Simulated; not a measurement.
# SmNi2Si2, PBE: a self-consistent calculation at fixed positions

Program: an electronic-structure code (development build), plane waves with its own PAW datasets. The cell is strained, with displaced atoms. It was generated, and needn't be a real material.

## Input

Lengths are in Å, energies in eV and positions fractional. Keys for the starting density, mixing and convergence are left out.

```yaml
crystal:
  lattice:
    - [-0.009007, 4.091022, -0.009134]
    - [4.061117, -0.009007, -0.007924]
    - [2.035548, 2.05195, -4.870292]
  atoms:
    - { symbol: Sm, position: [0.99008, 0.989445, 0.989083] }
    - { symbol: Ni, position: [0.758557, 0.286198, 0.455215] }
    - { symbol: Ni, position: [0.274499, 0.744315, 0.472695] }
    - { symbol: Si, position: [0.346118, 0.359282, 0.28201] }
    - { symbol: Si, position: [0.602318, 0.629102, 0.778337] }
kpoints:
  mp_grid: { grid: [5, 5, 4], shift: [0.5, 0.0, 0.0] }
magnetization:
  spin_polarized: false
scf:
  occupations: { method: fermi_dirac }
  lower_state_search: "off"
hamiltonian:
  pseudopotentials: { kind: paw }
  xc: pbe
basis:
  ecutwfc: 420
```

## Result

- Free energy: -21194.4604 eV per cell, -4238.8921 eV per atom (its zero depends on the PAW datasets)
- Energy extrapolated to zero smearing: -21194.0455 eV per cell
- Valence electrons: 60
- k-points at the start of the run: 51
- Spin: not polarised

Electrons near each atom are the smooth valence density's integral over a sphere (radii in Å: Sm 1.40, Ni 1.38, Si 1.40). The spheres may overlap, only waves up to 11 Å⁻¹ are summed, and the values aren't ionic charges.

| Atom | Electrons |
|---|---|
| Sm 1 | 13.70 |
| Ni 2 | 17.86 |
| Ni 3 | 17.85 |
| Si 4 | 3.94 |
| Si 5 | 3.41 |

Long-wave Fourier components of the smooth valence density, as its integral over the cell times exp(-iG·r), in electrons:

| h k l | d, Å | Re | Im |
|---|---|---|---|
| 0 0 1 | 4.862 | -19.1 | -6.37 |
| 1 0 1 | 3.777 | 11.0 | 1.85 |
| 1 0 0 | 3.765 | 6.51 | 0.40 |
| 0 1 1 | 3.753 | 10.0 | 2.15 |
| 0 1 0 | 3.742 | 4.14 | 0.99 |
| 1 -1 0 | 2.889 | -16.1 | 0.44 |
| 1 1 1 | 2.876 | -16.7 | 0.91 |
| 1 0 2 | 2.546 | 4.13 | -0.11 |
| 0 1 2 | 2.538 | 7.24 | 1.00 |
| 1 0 -1 | 2.535 | 7.82 | 0.28 |
| 0 1 -1 | 2.528 | 12.3 | -1.30 |
| 1 -1 1 | 2.484 | 30.1 | 5.60 |
| 1 -1 -1 | 2.483 | 30.6 | -6.15 |
| 1 1 2 | 2.482 | 30.5 | 7.95 |

This state isn't known to be the ground state.
